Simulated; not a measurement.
# Br6Ti2Na2, PBE: a self-consistent calculation at fixed positions

Program: an electronic-structure code (development build), plane waves with its own PAW datasets. The cell is a known structure type with other elements put in, at an estimated volume. It was generated, and needn't be a real material.

## Input

Lengths are in Å, energies in eV and positions fractional. Keys for the starting density, mixing and convergence are left out.

```yaml
crystal:
  lattice:
    - [3.638997, 6.302927, 0.0]
    - [-3.638997, 6.302927, 0.0]
    - [0.0, 0.0, 6.04313]
  atoms:
    - { symbol: Br, position: [0.163, 0.163, 0.25] }
    - { symbol: Br, position: [0.837, 0.326, 0.75] }
    - { symbol: Br, position: [0.674, 0.163, 0.25] }
    - { symbol: Br, position: [0.837, 0.837, 0.75] }
    - { symbol: Br, position: [0.163, 0.674, 0.25] }
    - { symbol: Br, position: [0.326, 0.837, 0.75] }
    - { symbol: Ti, position: [0.0, 0.0, 0.0] }
    - { symbol: Ti, position: [0.0, 0.0, 0.5] }
    - { symbol: Na, position: [0.3333, 0.3334, 0.75] }
    - { symbol: Na, position: [0.6666, 0.6667, 0.25] }
kpoints:
  mp_grid: { grid: [3, 3, 3], shift: [0.0, 0.0, 0.0] }
magnetization:
  spin_polarized: false
scf:
  occupations: { method: fermi_dirac, width: 0.0108 }
  lower_state_search: "off"
hamiltonian:
  pseudopotentials: { kind: paw }
  xc: pbe
basis:
  ecutwfc: 420
```

## Result

- Free energy: -24681.9673 eV per cell, -2468.1967 eV per atom (its zero depends on the PAW datasets)
- Energy extrapolated to zero smearing: -24681.9650 eV per cell
- Valence electrons: 84
- k-points at the start of the run: 8
- Spin: not polarised

Electrons near each atom are the smooth valence density's integral over a sphere (radii in Å: Br 1.40, Ti 1.40, Na 1.40). The spheres may overlap, only waves up to 11 Å⁻¹ are summed, and the values aren't ionic charges.

| Atom | Electrons |
|---|---|
| Br 1 | 6.17 |
| Br 2 | 6.17 |
| Br 3 | 6.17 |
| Br 4 | 6.17 |
| Br 5 | 6.17 |
| Br 6 | 6.17 |
| Ti 7 | 11.07 |
| Ti 8 | 11.07 |
| Na 9 | 8.06 |
| Na 10 | 8.06 |

Long-wave Fourier components of the smooth valence density, as its integral over the cell times exp(-iG·r), in electrons:

| h k l | d, Å | Re | Im |
|---|---|---|---|
| 0 1 0 | 6.303 | 19.6 | 0.00 |
| 1 0 0 | 6.303 | 19.6 | 0.00 |
| 1 1 0 | 6.303 | 19.6 | 0.00 |
| 0 1 1 | 4.362 | 5.18 | 0.00 |
| 0 1 -1 | 4.362 | -5.18 | 0.00 |
| 1 0 1 | 4.362 | 5.18 | 0.00 |
| 1 0 -1 | 4.362 | -5.18 | 0.00 |
| 1 1 1 | 4.362 | -5.18 | 0.00 |
| 1 1 -1 | 4.362 | 5.18 | 0.00 |
| 1 -1 0 | 3.639 | 23.1 | 0.01 |
| 1 2 0 | 3.639 | 23.1 | 0.00 |
| 2 1 0 | 3.639 | 23.1 | 0.00 |
| 0 2 0 | 3.151 | -0.72 | 0.00 |
| 2 0 0 | 3.151 | -0.72 | 0.00 |

This state isn't known to be the ground state.
